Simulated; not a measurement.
# Sm2Pd2K2O6, r2SCAN: a self-consistent calculation at fixed positions

Program: an electronic-structure code (development build), plane waves with its own PAW datasets. The cell is a slab in vacuum. It was generated, and needn't be a real material.

## Input

Lengths are in Å, energies in eV and positions fractional. Keys for the starting density, mixing and convergence are left out.

```yaml
crystal:
  lattice:
    - [7.102516, 0.0, 0.0]
    - [1.282041, -6.800889, 0.0]
    - [0.0, 0.0, 15.737247]
  atoms:
    - { symbol: Sm, position: [0.950048, 0.143976, 0.222506] }
    - { symbol: Sm, position: [0.10049, 0.573325, 0.14319] }
    - { symbol: Pd, position: [0.237954, 0.962876, 0.064552] }
    - { symbol: Pd, position: [0.779878, 0.946383, 0.062196] }
    - { symbol: K, position: [0.584946, 0.623341, 0.152436] }
    - { symbol: K, position: [0.456242, 0.140441, 0.22741] }
    - { symbol: O, position: [0.881688, 0.659771, 0.018353] }
    - { symbol: O, position: [0.156384, 0.265873, 0.100147] }
    - { symbol: O, position: [0.834477, 0.857821, 0.184819] }
    - { symbol: O, position: [0.228039, 0.881729, 0.187254] }
    - { symbol: O, position: [0.743466, 0.238812, 0.108495] }
    - { symbol: O, position: [0.282865, 0.687447, 0.024787] }
kpoints:
  mp_grid: { grid: [3, 3, 1], shift: [0.5, 0.0, 0.0] }
magnetization:
  spin_polarized: false
scf:
  occupations: { method: fermi_dirac }
  lower_state_search: standard
hamiltonian:
  pseudopotentials: { kind: paw }
  xc: r2scan
basis:
  ecutwfc: 500
```

## Result

- Free energy: -36970.7960 eV per cell, -3080.8997 eV per atom (its zero depends on the PAW datasets)
- Energy extrapolated to zero smearing: -36970.5515 eV per cell
- Valence electrons: 122
- k-points at the start of the run: 5
- Spin: not polarised

Electrons near each atom are the smooth valence density's integral over a sphere (radii in Å: Sm 1.40, Pd 1.40, K 1.40, O 0.95). The spheres may overlap, only waves up to 11 Å⁻¹ are summed, and the values aren't ionic charges.

| Atom | Electrons |
|---|---|
| Sm 1 | 13.72 |
| Sm 2 | 13.65 |
| Pd 3 | 17.27 |
| Pd 4 | 17.15 |
| K 5 | 7.86 |
| K 6 | 7.85 |
| O 7 | 5.41 |
| O 8 | 5.58 |
| O 9 | 5.60 |
| O 10 | 5.60 |
| O 11 | 5.53 |
| O 12 | 5.48 |

Long-wave Fourier components of the smooth valence density, as its integral over the cell times exp(-iG·r), in electrons:

| h k l | d, Å | Re | Im |
|---|---|---|---|
| 0 0 1 | 15.737 | 77.6 | -76.5 |
| 0 0 2 | 7.869 | 2.74 | -75.5 |
| 1 0 0 | 6.980 | 24.2 | -3.82 |
| 0 1 0 | 6.801 | 29.0 | 11.2 |
| 1 0 1 | 6.380 | 13.3 | -19.2 |
| 1 0 -1 | 6.380 | 16.6 | 12.0 |
| 0 1 1 | 6.243 | 15.9 | -1.13 |
| 0 1 -1 | 6.243 | 18.8 | 34.2 |
| 1 1 0 | 5.396 | 6.05 | 3.98 |
| 0 0 3 | 5.246 | -21.0 | -29.1 |
| 1 0 2 | 5.221 | -4.30 | -17.2 |
| 1 0 -2 | 5.221 | 2.79 | 12.6 |
| 0 1 2 | 5.145 | 11.1 | 4.84 |
| 0 1 -2 | 5.145 | -6.40 | 31.8 |

This state isn't known to be the ground state.
